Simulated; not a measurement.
# Au2InLu, a composed functional: a self-consistent calculation at fixed positions

Program: an electronic-structure code (development build), plane waves with its own PAW datasets. The cell is a known structure type with other elements put in, at an estimated volume, with no exact symmetry. It was generated, and needn't be a real material.

## Input

Lengths are in Å, energies in eV and positions fractional. Keys for the starting density, mixing and convergence are left out.

```yaml
crystal:
  lattice:
    - [-0.01170911, 3.40103669, 3.41480165]
    - [3.42013653, -0.02520281, 3.42829534]
    - [3.39748739, 3.39188323, -0.00255466]
  atoms:
    - { symbol: Au, position: [0.230572, 0.312179, 0.232023] }
    - { symbol: Au, position: [0.759232, 0.766844, 0.75707] }
    - { symbol: In, position: [0.97413, 0.032747, 0.976177] }
    - { symbol: Lu, position: [0.467981, 0.537673, 0.521879] }
kpoints:
  mp_grid: { grid: [5, 5, 5], shift: [0.0, 0.5, 0.0] }
magnetization:
  spin_polarized: false
scf:
  occupations: { method: fermi_dirac, width: 0.0135 }
  lower_state_search: "off"
hamiltonian:
  pseudopotentials: { kind: paw }
  xc: { exchange: rpw86, correlation: pbe }
basis:
  ecutwfc: 420
```

## Result

- Free energy: -46908.7813 eV per cell, -11727.1953 eV per atom (its zero depends on the PAW datasets)
- Energy extrapolated to zero smearing: -46908.7808 eV per cell
- Valence electrons: 76
- k-points at the start of the run: 63
- Spin: not polarised

Electrons near each atom are the smooth valence density's integral over a sphere (radii in Å: Au 1.40, In 1.40, Lu 1.40). The spheres may overlap, only waves up to 11 Å⁻¹ are summed, and the values aren't ionic charges.

| Atom | Electrons |
|---|---|
| Au 1 | 17.95 |
| Au 2 | 17.96 |
| In 3 | 11.56 |
| Lu 4 | 22.96 |

Long-wave Fourier components of the smooth valence density, as its integral over the cell times exp(-iG·r), in electrons:

| h k l | d, Å | Re | Im |
|---|---|---|---|
| 0 1 0 | 3.967 | -14.0 | 3.71 |
| 1 0 0 | 3.947 | -7.56 | -2.36 |
| 0 0 1 | 3.933 | -8.07 | 4.15 |
| 1 1 1 | 3.929 | -10.9 | 4.49 |
| 1 1 0 | 3.423 | 1.41 | 4.59 |
| 0 1 1 | 3.414 | 0.14 | -1.71 |
| 1 0 1 | 3.409 | 0.78 | 2.05 |
| 1 -1 0 | 2.425 | 36.5 | 13.5 |
| 1 2 1 | 2.421 | 36.4 | -14.2 |
| 0 1 -1 | 2.421 | 37.9 | -8.64 |
| 1 0 -1 | 2.413 | 38.5 | 4.93 |
| 2 1 1 | 2.410 | 38.7 | -0.74 |
| 1 1 2 | 2.400 | 37.9 | -5.67 |
| 1 2 0 | 2.069 | -5.13 | 0.97 |

This state isn't known to be the ground state.
